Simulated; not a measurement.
# WFeBa2O6, a composed functional: a self-consistent calculation at fixed positions

Program: an electronic-structure code (development build), plane waves with its own PAW datasets. The cell matches entry 1531103 of the Crystallography Open Database, at 0.968 times its volume per atom.

## Input

Lengths are in Å, energies in eV and positions fractional. Keys for the starting density, mixing and convergence are left out.

```yaml
crystal:
  lattice:
    - [-2.84176722, 2.84176722, 4.01225002]
    - [2.84176722, -2.84176722, 4.01225002]
    - [2.84176722, 2.84176722, -4.01225002]
  atoms:
    - { symbol: W, position: [0.0, 0.0, 0.0] }
    - { symbol: Fe, position: [0.5, 0.5, 0.0] }
    - { symbol: Ba, position: [0.75, 0.25, 0.5] }
    - { symbol: Ba, position: [0.25, 0.75, 0.5] }
    - { symbol: O, position: [0.24, 0.238, 0.478] }
    - { symbol: O, position: [0.238, 0.76, 0.998] }
    - { symbol: O, position: [0.76, 0.762, 0.522] }
    - { symbol: O, position: [0.762, 0.24, 0.002] }
    - { symbol: O, position: [0.236, 0.236, 0.0] }
    - { symbol: O, position: [0.764, 0.764, 0.0] }
kpoints:
  mp_grid: { grid: [4, 4, 5], shift: [0.0, 0.0, 0.5] }
magnetization:
  spin_polarized: true
scf:
  occupations: { method: fermi_dirac }
hamiltonian:
  pseudopotentials: { kind: paw }
  xc:
    exchange: { pbe: { weight: 1.0, kappa: 0.756, mu: 0.1374 } }
    correlation: { pbesol: 1.0 }
basis:
  ecutwfc: 420
```

## Result

- Free energy: -29865.6985 eV per cell, -2986.5699 eV per atom (its zero depends on the PAW datasets)
- Energy extrapolated to zero smearing: -29865.6587 eV per cell
- Valence electrons: 86
- k-points at the start of the run: 42
- Spin: collinear
- Total spin moment of the cell: about 4.0 μB

Electrons near each atom are the smooth valence density's integral over a sphere (radii in Å: W 1.40, Fe 1.40, Ba 1.40, O 0.95). The spheres may overlap, only waves up to 11 Å⁻¹ are summed, and the values aren't ionic charges. The spin moments are the program's own, from other spheres that don't overlap.

| Atom | Electrons | Spin moment, μB |
|---|---|---|
| W 1 | 13.71 | -0.05 |
| Fe 2 | 15.53 | 3.45 |
| Ba 3 | 7.42 | -0.01 |
| Ba 4 | 7.42 | -0.01 |
| O 5 | 5.74 | 0.07 |
| O 6 | 5.74 | 0.07 |
| O 7 | 5.74 | 0.07 |
| O 8 | 5.74 | 0.07 |
| O 9 | 5.75 | 0.07 |
| O 10 | 5.75 | 0.07 |

Long-wave Fourier components of the smooth valence density, as its integral over the cell times exp(-iG·r), in electrons:

| h k l | d, Å | Re | Im |
|---|---|---|---|
| 0 1 -1 | 4.638 | -0.91 | 0.00 |
| 0 1 0 | 4.638 | -0.91 | 0.00 |
| 1 0 0 | 4.638 | -0.91 | 0.00 |
| 1 0 -1 | 4.638 | -0.91 | 0.00 |
| 0 0 1 | 4.019 | 22.0 | 0.00 |
| 1 -1 0 | 4.019 | 22.0 | 0.00 |
| 1 1 -1 | 4.012 | 22.1 | 0.00 |
| 1 -1 1 | 2.842 | 15.3 | 0.00 |
| 1 -1 -1 | 2.842 | 15.3 | 0.00 |
| 0 2 -1 | 2.839 | 15.4 | 0.00 |
| 1 1 0 | 2.839 | 15.4 | 0.00 |
| 1 1 -2 | 2.839 | 15.4 | 0.00 |
| 2 0 -1 | 2.839 | 15.4 | 0.00 |
| 0 1 1 | 2.423 | -5.01 | 0.00 |

This state isn't known to be the ground state.
